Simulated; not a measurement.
# I6Y2, r2SCAN: a self-consistent calculation at fixed positions

Program: an electronic-structure code (development build), plane waves with its own PAW datasets. The cell is disordered. It was generated, and needn't be a real material.

## Input

Lengths are in Å, energies in eV and positions fractional. Keys for the starting density, mixing and convergence are left out.

```yaml
crystal:
  lattice:
    - [8.121209, 0.875826, 1.152331]
    - [-1.193187, 7.515289, 0.863573]
    - [0.686665, -0.83989, 6.090376]
  atoms:
    - { symbol: I, position: [0.436297, 0.549137, 0.042915] }
    - { symbol: I, position: [0.507229, 0.770688, 0.516098] }
    - { symbol: I, position: [0.889635, 0.990399, 0.482401] }
    - { symbol: I, position: [0.792827, 0.810208, 0.004008] }
    - { symbol: I, position: [0.069724, 0.179951, 0.889514] }
    - { symbol: I, position: [0.40924, 0.996199, 0.025128] }
    - { symbol: "Y", position: [0.510339, 0.270529, 0.506617] }
    - { symbol: "Y", position: [0.987751, 0.504931, 0.386557] }
kpoints:
  mp_grid: { grid: [3, 3, 3], shift: [0.0, 0.0, 0.0] }
magnetization:
  spin_polarized: false
scf:
  occupations: { method: gaussian, width: 0.2411 }
  lower_state_search: "off"
hamiltonian:
  pseudopotentials: { kind: paw }
  xc: r2scan
basis:
  ecutwfc: 500
```

## Result

- Free energy: -52887.8965 eV per cell, -6610.9871 eV per atom (its zero depends on the PAW datasets)
- Energy extrapolated to zero smearing: -52887.7681 eV per cell
- Valence electrons: 124
- k-points at the start of the run: 14
- Spin: not polarised

Electrons near each atom are the smooth valence density's integral over a sphere (radii in Å: I 1.40, Y 1.40). The spheres may overlap, only waves up to 11 Å⁻¹ are summed, and the values aren't ionic charges.

| Atom | Electrons |
|---|---|
| I 1 | 15.02 |
| I 2 | 15.05 |
| I 3 | 15.03 |
| I 4 | 15.01 |
| I 5 | 15.00 |
| I 6 | 15.04 |
| Y 7 | 8.44 |
| Y 8 | 8.46 |

Long-wave Fourier components of the smooth valence density, as the integral over the cell of the density times exp(-iG·r), in electrons:

| h k l | d, Å | Re | Im |
|---|---|---|---|
| 1 0 0 | 8.021 | -12.9 | 5.95 |
| 0 1 0 | 7.650 | 20.3 | 13.0 |
| 0 0 1 | 6.014 | 10.9 | -2.48 |
| 1 -1 0 | 5.606 | 26.9 | 26.5 |
| 1 1 0 | 5.468 | -7.40 | -9.32 |
| 1 0 1 | 5.455 | -2.66 | -9.30 |
| 0 1 -1 | 4.805 | -6.82 | -8.04 |
| 0 1 1 | 4.654 | 10.0 | 8.60 |
| 1 -1 1 | 4.543 | 10.1 | 4.88 |
| 1 0 -1 | 4.352 | -7.66 | -18.5 |
| 1 1 1 | 4.347 | -2.57 | -8.77 |
| 2 0 0 | 4.010 | 38.6 | 28.4 |
| 0 2 0 | 3.825 | 5.95 | -1.57 |
| 1 1 -1 | 3.800 | -19.9 | -11.3 |

This state isn't known to be the ground state.
